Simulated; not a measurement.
# AgMg2La, a composed functional: a self-consistent calculation at fixed positions

Program: an electronic-structure code (development build), plane waves with its own PAW datasets. The cell is a known structure type with other elements put in, at an estimated volume, with no exact symmetry. It was generated, and needn't be a real material.

## Input

Lengths are in Å, energies in eV and positions fractional. Keys for the starting density, mixing and convergence are left out.

```yaml
crystal:
  lattice:
    - [0.10726148, 3.70335906, 3.68804711]
    - [3.68991664, 0.14237831, 3.65293027]
    - [3.77264383, 3.7509684, 0.05965113]
  atoms:
    - { symbol: Ag, position: [0.010105, 0.984602, 0.997696] }
    - { symbol: Mg, position: [0.252205, 0.267034, 0.23668] }
    - { symbol: Mg, position: [0.75732, 0.753407, 0.743889] }
    - { symbol: La, position: [0.48677, 0.508076, 0.495278] }
kpoints:
  mp_grid: { grid: [4, 5, 4], shift: [0.5, 0.0, 0.0] }
magnetization:
  spin_polarized: false
scf:
  occupations: { method: fermi_dirac, width: 0.0768 }
  lower_state_search: "off"
hamiltonian:
  pseudopotentials: { kind: paw }
  xc: { exchange: { slater: 0.16, b88: 0.84 }, correlation: lyp }
basis:
  ecutwfc: 420
```

## Result

- Free energy: -17642.2622 eV per cell, -4410.5656 eV per atom (its zero depends on the PAW datasets)
- Energy extrapolated to zero smearing: -17642.2426 eV per cell
- Valence electrons: 50
- k-points at the start of the run: 40
- Spin: not polarised

Electrons near each atom are the smooth valence density's integral over a sphere (radii in Å: Ag 1.40, Mg 1.40, La 1.40). The spheres may overlap, only waves up to 11 Å⁻¹ are summed, and the values aren't ionic charges.

| Atom | Electrons |
|---|---|
| Ag 1 | 18.02 |
| Mg 2 | 8.96 |
| Mg 3 | 8.96 |
| La 4 | 8.31 |

Long-wave Fourier components of the smooth valence density, as its integral over the cell times exp(-iG·r), in electrons:

| h k l | d, Å | Re | Im |
|---|---|---|---|
| 1 1 1 | 4.342 | 9.12 | 0.33 |
| 0 0 1 | 4.249 | 9.45 | 0.06 |
| 1 0 0 | 4.177 | 9.35 | -1.50 |
| 0 1 0 | 4.123 | 8.35 | 1.83 |
| 0 1 1 | 3.674 | 4.18 | 1.53 |
| 1 0 1 | 3.651 | 4.17 | -0.58 |
| 1 1 0 | 3.640 | 4.24 | 2.10 |
| 1 1 2 | 2.659 | 27.9 | 1.37 |
| 2 1 1 | 2.612 | 27.5 | -0.58 |
| 1 2 1 | 2.593 | 27.1 | 0.36 |
| 1 0 -1 | 2.578 | 27.1 | -1.91 |
| 0 1 -1 | 2.545 | 26.7 | -0.96 |
| 1 -1 0 | 2.525 | 26.5 | -0.92 |
| 1 2 2 | 2.253 | 7.05 | 1.45 |

This state isn't known to be the ground state.
